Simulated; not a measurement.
# Li4S8Ga4, PBE: a self-consistent calculation at fixed positions

Program: an electronic-structure code (development build), plane waves with its own PAW datasets. The cell is a known structure type with other elements put in, then strained and with its atoms displaced. It was generated, and needn't be a real material.

## Input

Lengths are in Å, energies in eV and positions fractional. Keys for the starting density, mixing and convergence are left out.

```yaml
crystal:
  lattice:
    - [6.870006, 0.078675, -0.024213]
    - [0.094855, 7.973772, -0.11915]
    - [-0.023161, -0.094531, 6.292389]
  atoms:
    - { symbol: Li, position: [0.417727, 0.86897, 0.107737] }
    - { symbol: Li, position: [0.561322, 0.092862, 0.655851] }
    - { symbol: Li, position: [0.101981, 0.368008, 0.608344] }
    - { symbol: Li, position: [0.930068, 0.63058, 0.115563] }
    - { symbol: S, position: [0.955578, 0.649533, 0.505814] }
    - { symbol: S, position: [0.105603, 0.379823, 0.001612] }
    - { symbol: S, position: [0.611669, 0.098821, 0.989224] }
    - { symbol: S, position: [0.405342, 0.881802, 0.532704] }
    - { symbol: S, position: [0.061845, 0.869737, 0.982272] }
    - { symbol: S, position: [0.9411, 0.10899, 0.470362] }
    - { symbol: S, position: [0.417336, 0.378099, 0.488489] }
    - { symbol: S, position: [0.510638, 0.60054, 0.000944] }
    - { symbol: Ga, position: [0.033419, 0.915171, 0.641123] }
    - { symbol: Ga, position: [0.915977, 0.170276, 0.128179] }
    - { symbol: Ga, position: [0.454864, 0.381842, 0.066417] }
    - { symbol: Ga, position: [0.530156, 0.600929, 0.607792] }
kpoints:
  mp_grid: { grid: [3, 3, 3], shift: [0.0, 0.0, 0.5] }
magnetization:
  spin_polarized: false
scf:
  occupations: { method: gaussian, width: 0.0415 }
  lower_state_search: "off"
hamiltonian:
  pseudopotentials: { kind: paw }
  xc: pbe
basis:
  ecutwfc: 420
```

## Result

- Free energy: -23178.1457 eV per cell, -1448.6341 eV per atom (its zero depends on the PAW datasets)
- Energy extrapolated to zero smearing: -23178.1457 eV per cell
- Valence electrons: 112
- k-points at the start of the run: 14
- Spin: not polarised

Electrons near each atom are the smooth valence density's integral over a sphere (radii in Å: Li 1.40, S 1.32, Ga 1.40). The spheres may overlap, only waves up to 11 Å⁻¹ are summed, and the values aren't ionic charges.

| Atom | Electrons |
|---|---|
| Li 1 | 2.77 |
| Li 2 | 3.18 |
| Li 3 | 2.86 |
| Li 4 | 2.80 |
| S 5 | 5.26 |
| S 6 | 5.34 |
| S 7 | 5.34 |
| S 8 | 5.30 |
| S 9 | 5.36 |
| S 10 | 5.65 |
| S 11 | 5.46 |
| S 12 | 5.76 |
| Ga 13 | 12.53 |
| Ga 14 | 12.09 |
| Ga 15 | 12.52 |
| Ga 16 | 12.07 |

Long-wave Fourier components of the smooth valence density, as the integral over the cell of the density times exp(-iG·r), in electrons:

| h k l | d, Å | Re | Im |
|---|---|---|---|
| 0 1 0 | 7.970 | -1.10 | -3.68 |
| 1 0 0 | 6.869 | -0.50 | -2.06 |
| 0 0 1 | 6.290 | 2.70 | 4.41 |
| 1 1 0 | 5.263 | 30.0 | 3.75 |
| 1 -1 0 | 5.144 | 23.0 | 6.00 |
| 0 1 -1 | 5.011 | 12.1 | -20.7 |
| 0 1 1 | 4.867 | -19.1 | -15.1 |
| 1 0 -1 | 4.654 | -6.43 | 4.29 |
| 1 0 1 | 4.623 | 1.08 | -0.77 |
| 1 1 -1 | 4.087 | 0.53 | 5.74 |
| 1 -1 1 | 4.010 | 2.55 | 11.0 |
| 1 1 1 | 3.988 | 1.13 | 9.73 |
| 0 2 0 | 3.985 | 6.21 | 1.53 |
| 1 -1 -1 | 3.955 | -11.9 | -1.60 |

This state isn't known to be the ground state.
